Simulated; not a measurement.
# Fe4B2O8, PBE: a self-consistent calculation at fixed positions

Program: an electronic-structure code (development build), plane waves with its own PAW datasets. The cell is a known structure type with other elements put in, at an estimated volume. It was generated, and needn't be a real material.

## Input

Lengths are in Å, energies in eV and positions fractional. Keys for the starting density, mixing and convergence are left out.

```yaml
crystal:
  lattice:
    - [0.0, 4.00427513, 4.00427513]
    - [4.00427513, 0.0, 4.00427513]
    - [4.00427513, 4.00427513, 0.0]
  atoms:
    - { symbol: Fe, position: [0.625, 0.625, 0.625] }
    - { symbol: Fe, position: [0.125, 0.625, 0.625] }
    - { symbol: Fe, position: [0.625, 0.625, 0.125] }
    - { symbol: Fe, position: [0.625, 0.125, 0.625] }
    - { symbol: B, position: [0.0, 0.0, 0.0] }
    - { symbol: B, position: [0.25, 0.25, 0.25] }
    - { symbol: O, position: [0.3654, 0.3654, 0.3654] }
    - { symbol: O, position: [0.3462, 0.8846, 0.8846] }
    - { symbol: O, position: [0.3654, 0.3654, 0.9038] }
    - { symbol: O, position: [0.8846, 0.3462, 0.8846] }
    - { symbol: O, position: [0.9038, 0.3654, 0.3654] }
    - { symbol: O, position: [0.8846, 0.8846, 0.8846] }
    - { symbol: O, position: [0.3654, 0.9038, 0.3654] }
    - { symbol: O, position: [0.8846, 0.8846, 0.3462] }
kpoints:
  mp_grid: { grid: [4, 4, 4], shift: [0.0, 0.0, 0.0] }
magnetization:
  spin_polarized: true
scf:
  occupations: { method: gaussian, width: 0.0458 }
hamiltonian:
  pseudopotentials: { kind: paw }
  xc: pbe
basis:
  ecutwfc: 420
```

## Result

- Free energy: -22772.6356 eV per cell, -1626.6168 eV per atom (its zero depends on the PAW datasets)
- Energy extrapolated to zero smearing: -22772.6346 eV per cell
- Valence electrons: 118
- k-points at the start of the run: 8
- Spin: collinear
- Total spin moment of the cell: about 18.0 μB

Electrons near each atom are the smooth valence density's integral over a sphere (radii in Å: Fe 1.40, B 1.15, O 0.95). The spheres may overlap, only waves up to 11 Å⁻¹ are summed, and the values aren't ionic charges. The spin moments are the program's own, from other spheres that don't overlap.

| Atom | Electrons | Spin moment, μB |
|---|---|---|
| Fe 1 | 15.69 | 3.61 |
| Fe 2 | 15.69 | 3.61 |
| Fe 3 | 15.69 | 3.61 |
| Fe 4 | 15.69 | 3.61 |
| B 5 | 3.61 | 0.02 |
| B 6 | 3.61 | 0.02 |
| O 7 | 5.75 | 0.25 |
| O 8 | 5.75 | 0.25 |
| O 9 | 5.75 | 0.25 |
| O 10 | 5.75 | 0.25 |
| O 11 | 5.75 | 0.25 |
| O 12 | 5.75 | 0.25 |
| O 13 | 5.75 | 0.25 |
| O 14 | 5.75 | 0.25 |

Long-wave Fourier components of the smooth valence density, as its integral over the cell times exp(-iG·r), in electrons:

| h k l | d, Å | Re | Im |
|---|---|---|---|
| 0 0 1 | 4.624 | -14.4 | 14.4 |
| 0 1 0 | 4.624 | -14.4 | 14.4 |
| 1 0 0 | 4.624 | -14.4 | 14.4 |
| 1 1 1 | 4.624 | -14.4 | -14.4 |
| 0 1 -1 | 2.832 | 2.40 | 0.00 |
| 1 0 -1 | 2.832 | 2.40 | 0.00 |
| 1 1 2 | 2.832 | 2.40 | 0.00 |
| 1 -1 0 | 2.832 | 2.40 | 0.00 |
| 1 2 1 | 2.832 | 2.40 | 0.00 |
| 2 1 1 | 2.832 | 2.40 | 0.00 |
| 0 1 2 | 2.415 | 15.2 | 15.2 |
| 0 2 1 | 2.415 | 15.2 | 15.2 |
| 1 0 2 | 2.415 | 15.2 | 15.2 |
| 1 1 -1 | 2.415 | 15.2 | -15.2 |

This state isn't known to be the ground state.
